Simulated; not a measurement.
# Fe2H2Dy, PBE +U: a self-consistent calculation at fixed positions

Program: an electronic-structure code (development build), plane waves with its own PAW datasets. The cell is a known structure type with other elements put in, at an estimated volume. It was generated, and needn't be a real material.

## Input

Lengths are in Å, energies in eV and positions fractional. Keys for the starting density, mixing and convergence are left out.

```yaml
crystal:
  lattice:
    - [3.8773502, 0.0, 0.0]
    - [-1.93867459, 3.35788552, 0.0]
    - [0.0, 0.0, 3.95850395]
  atoms:
    - { symbol: Fe, position: [0.3333, 0.6667, 0.5], spin: 4.0 }
    - { symbol: Fe, position: [0.6666, 0.3333, 0.5], spin: 4.0 }
    - { symbol: H, position: [0.6667, 0.3333, 0.0] }
    - { symbol: H, position: [0.3334, 0.6667, 0.0] }
    - { symbol: Dy, position: [0.0, 0.0, 0.0], spin: 5.0 }
kpoints:
  mp_grid: { grid: [5, 5, 5], shift: [0.0, 0.0, 0.5] }
magnetization:
  spin_polarized: true
scf:
  occupations: { method: fermi_dirac }
hamiltonian:
  pseudopotentials: { kind: paw }
  xc: pbe
  hubbard:
    projectors: all-electron-ortho-atomic
    sites:
      - { species: Dy, l: f, u: 4.29, j: 0.59 }
      - { species: Fe, l: d, u: 4.42, j: 0.67 }
basis:
  ecutwfc: 420
```

## Result

- Free energy: -19593.0185 eV per cell, -3918.6037 eV per atom (its zero depends on the PAW datasets)
- Energy extrapolated to zero smearing: -19592.9891 eV per cell
- Valence electrons: 54
- k-points at the start of the run: 63 (the crystal's symmetry wasn't imposed)
- Spin: collinear
- Total spin moment of the cell: about 5.1 μB

Electrons near each atom are the smooth valence density's integral over a sphere (radii in Å: Fe 1.40, H 0.66, Dy 1.40). The spheres may overlap, only waves up to 11 Å⁻¹ are summed, and the values aren't ionic charges. The spin moments are the program's own, from other spheres that don't overlap.

| Atom | Electrons | Spin moment, μB |
|---|---|---|
| Fe 1 | 16.04 | 2.19 |
| Fe 2 | 16.05 | -2.19 |
| H 3 | 0.69 | 0.01 |
| H 4 | 0.69 | -0.02 |
| Dy 5 | 17.97 | 4.87 |

Long-wave Fourier components of the smooth valence density, as its integral over the cell times exp(-iG·r), in electrons:

| h k l | d, Å | Re | Im |
|---|---|---|---|
| 0 0 1 | 3.958 | -9.65 | 0.00 |
| 0 1 0 | 3.358 | 0.68 | 0.00 |
| 1 0 0 | 3.358 | 0.67 | 0.00 |
| 1 -1 0 | 3.358 | 0.67 | -0.01 |
| 0 1 1 | 2.561 | 20.7 | 0.00 |
| 0 1 -1 | 2.561 | 20.7 | 0.00 |
| 1 0 1 | 2.561 | 20.7 | 0.00 |
| 1 0 -1 | 2.561 | 20.7 | 0.00 |
| 1 -1 1 | 2.561 | 20.7 | 0.00 |
| 1 -1 -1 | 2.561 | 20.7 | 0.00 |
| 0 0 2 | 1.979 | 26.1 | 0.00 |
| 1 1 0 | 1.939 | 25.4 | 0.00 |
| 1 -2 0 | 1.939 | 25.4 | 0.00 |
| 2 -1 0 | 1.939 | 25.4 | 0.01 |

This state isn't known to be the ground state. An open f shell has many self-consistent states, and a run often ends in a higher one.
